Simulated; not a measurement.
# Ta2O5, revPBE with spin-orbit coupling: a self-consistent calculation at fixed positions

Program: an electronic-structure code (development build), plane waves with its own PAW datasets. The cell is strained, with displaced atoms. It was generated, and needn't be a real material.

## Input

Lengths are in Å, energies in eV and positions fractional. Keys for the starting density, mixing and convergence are left out.

```yaml
crystal:
  lattice:
    - [2.65703289, 2.32466135, 0.01285825]
    - [2.5683927, -2.22609722, 0.0153644]
    - [1.79826486, 0.03745172, -5.60672358]
  atoms:
    - { symbol: Ta, position: [0.21083675, 0.22036716, 0.73205198] }
    - { symbol: Ta, position: [0.78521723, 0.7829948, 0.26575346] }
    - { symbol: O, position: [0.35432305, 0.02302954, 0.06971024] }
    - { symbol: O, position: [0.97830409, 0.63958445, 0.931192] }
    - { symbol: O, position: [0.76669388, 0.41413351, 0.67884746] }
    - { symbol: O, position: [0.59150205, 0.22941452, 0.32304473] }
    - { symbol: O, position: [0.2011631, 0.79262648, 0.49938639] }
kpoints:
  mp_grid: { grid: [5, 5, 3], shift: [0.0, 0.5, 0.5] }
magnetization:
  noncollinear: true
  spin_orbit: true
scf:
  occupations: { method: fermi_dirac }
hamiltonian:
  pseudopotentials: { kind: paw_fr }
  xc: revpbe
basis:
  ecutwfc: 420
```

## Result

- Free energy: -22770.6802 eV per cell, -3252.9543 eV per atom (its zero depends on the PAW datasets)
- Energy extrapolated to zero smearing: -22770.6791 eV per cell
- Valence electrons: 56
- k-points at the start of the run: 38
- Spin: spinor wavefunctions, with every site's spin moment under 0.01 μB

Electrons near each atom are the smooth valence density's integral over a sphere (radii in Å: Ta 1.40, O 0.95). The spheres may overlap, only waves up to 11 Å⁻¹ are summed, and the values aren't ionic charges.

| Atom | Electrons |
|---|---|
| Ta 1 | 12.19 |
| Ta 2 | 12.30 |
| O 3 | 5.77 |
| O 4 | 5.82 |
| O 5 | 6.03 |
| O 6 | 6.11 |
| O 7 | 5.84 |

Long-wave Fourier components of the smooth valence density, as its integral over the cell times exp(-iG·r), in electrons:

| h k l | d, Å | Re | Im |
|---|---|---|---|
| 0 0 1 | 5.616 | -2.38 | -0.04 |
| 1 0 0 | 3.421 | 3.16 | -0.34 |
| 0 1 0 | 3.300 | 2.23 | 0.41 |
| 1 0 1 | 3.235 | 11.0 | 5.94 |
| 0 1 1 | 3.128 | 10.8 | -6.14 |
| 0 0 2 | 2.808 | -7.06 | -0.10 |
| 1 0 -1 | 2.685 | -6.35 | -7.84 |
| 0 1 -1 | 2.627 | -6.21 | 7.87 |
| 1 1 1 | 2.582 | -1.29 | -0.28 |
| 1 1 0 | 2.491 | -7.59 | 0.04 |
| 1 0 2 | 2.432 | -1.92 | -7.45 |
| 0 1 2 | 2.384 | -1.56 | 7.08 |
| 1 -1 0 | 2.274 | -2.34 | -13.5 |
| 1 1 2 | 2.224 | -3.50 | 0.32 |

This state isn't known to be the ground state.
